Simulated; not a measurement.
# Be4V2C4, PBE: a self-consistent calculation at fixed positions

Program: an electronic-structure code (development build), plane waves with its own PAW datasets. The cell is a known structure type with other elements put in, then strained and with its atoms displaced. It was generated, and needn't be a real material.

## Input

Lengths are in Å, energies in eV and positions fractional. Keys for the starting density, mixing and convergence are left out.

```yaml
crystal:
  lattice:
    - [2.676935, -0.015491, -0.019349]
    - [1.363664, -4.398994, -0.019329]
    - [0.047451, -0.014556, -6.558757]
  atoms:
    - { symbol: Be, position: [0.151768, 0.755789, 0.938069] }
    - { symbol: Be, position: [0.834083, 0.310099, 0.403377] }
    - { symbol: Be, position: [0.844318, 0.293739, 0.071514] }
    - { symbol: Be, position: [0.144217, 0.726979, 0.566749] }
    - { symbol: V, position: [0.417235, 0.148887, 0.758965] }
    - { symbol: V, position: [0.52128, 0.802227, 0.24524] }
    - { symbol: C, position: [0.701827, 0.516031, 0.732869] }
    - { symbol: C, position: [0.211012, 0.497868, 0.258082] }
    - { symbol: C, position: [0.471335, 0.957995, 0.002666] }
    - { symbol: C, position: [0.464488, 0.006291, 0.484157] }
kpoints:
  mp_grid: { grid: [7, 4, 3], shift: [0.0, 0.5, 0.5] }
magnetization:
  spin_polarized: false
scf:
  occupations: { method: fermi_dirac }
  lower_state_search: "off"
hamiltonian:
  pseudopotentials: { kind: paw }
  xc: pbe
basis:
  ecutwfc: 420
```

## Result

- Free energy: -7194.0475 eV per cell, -719.4048 eV per atom (its zero depends on the PAW datasets)
- Energy extrapolated to zero smearing: -7193.9978 eV per cell
- Valence electrons: 50
- k-points at the start of the run: 42
- Spin: not polarised

Electrons near each atom are the smooth valence density's integral over a sphere (radii in Å: Be 1.31, V 1.40, C 1.06). The spheres may overlap, only waves up to 11 Å⁻¹ are summed, and the values aren't ionic charges.

| Atom | Electrons |
|---|---|
| Be 1 | 3.40 |
| Be 2 | 2.88 |
| Be 3 | 2.40 |
| Be 4 | 2.81 |
| V 5 | 13.42 |
| V 6 | 14.26 |
| C 7 | 3.78 |
| C 8 | 4.17 |
| C 9 | 4.57 |
| C 10 | 4.17 |

Long-wave Fourier components of the smooth valence density, as its integral over the cell times exp(-iG·r), in electrons:

| h k l | d, Å | Re | Im |
|---|---|---|---|
| 0 0 1 | 6.558 | 0.59 | -0.78 |
| 0 1 0 | 4.391 | 8.71 | 2.65 |
| 0 1 1 | 3.656 | 15.9 | 3.23 |
| 0 1 -1 | 3.642 | -13.8 | -1.91 |
| 0 0 2 | 3.279 | -16.0 | 0.73 |
| 0 1 2 | 2.633 | 2.57 | 0.39 |
| 0 1 -2 | 2.622 | -0.01 | -1.51 |
| 1 1 0 | 2.569 | -13.0 | -5.09 |
| 1 0 0 | 2.552 | -17.0 | -3.66 |
| 1 1 1 | 2.404 | -6.25 | -2.62 |
| 1 0 1 | 2.389 | 0.76 | -0.09 |
| 1 1 -1 | 2.380 | 5.64 | 1.66 |
| 1 0 -1 | 2.368 | -1.86 | -0.39 |
| 0 2 0 | 2.196 | -1.66 | -1.47 |

This state isn't known to be the ground state.
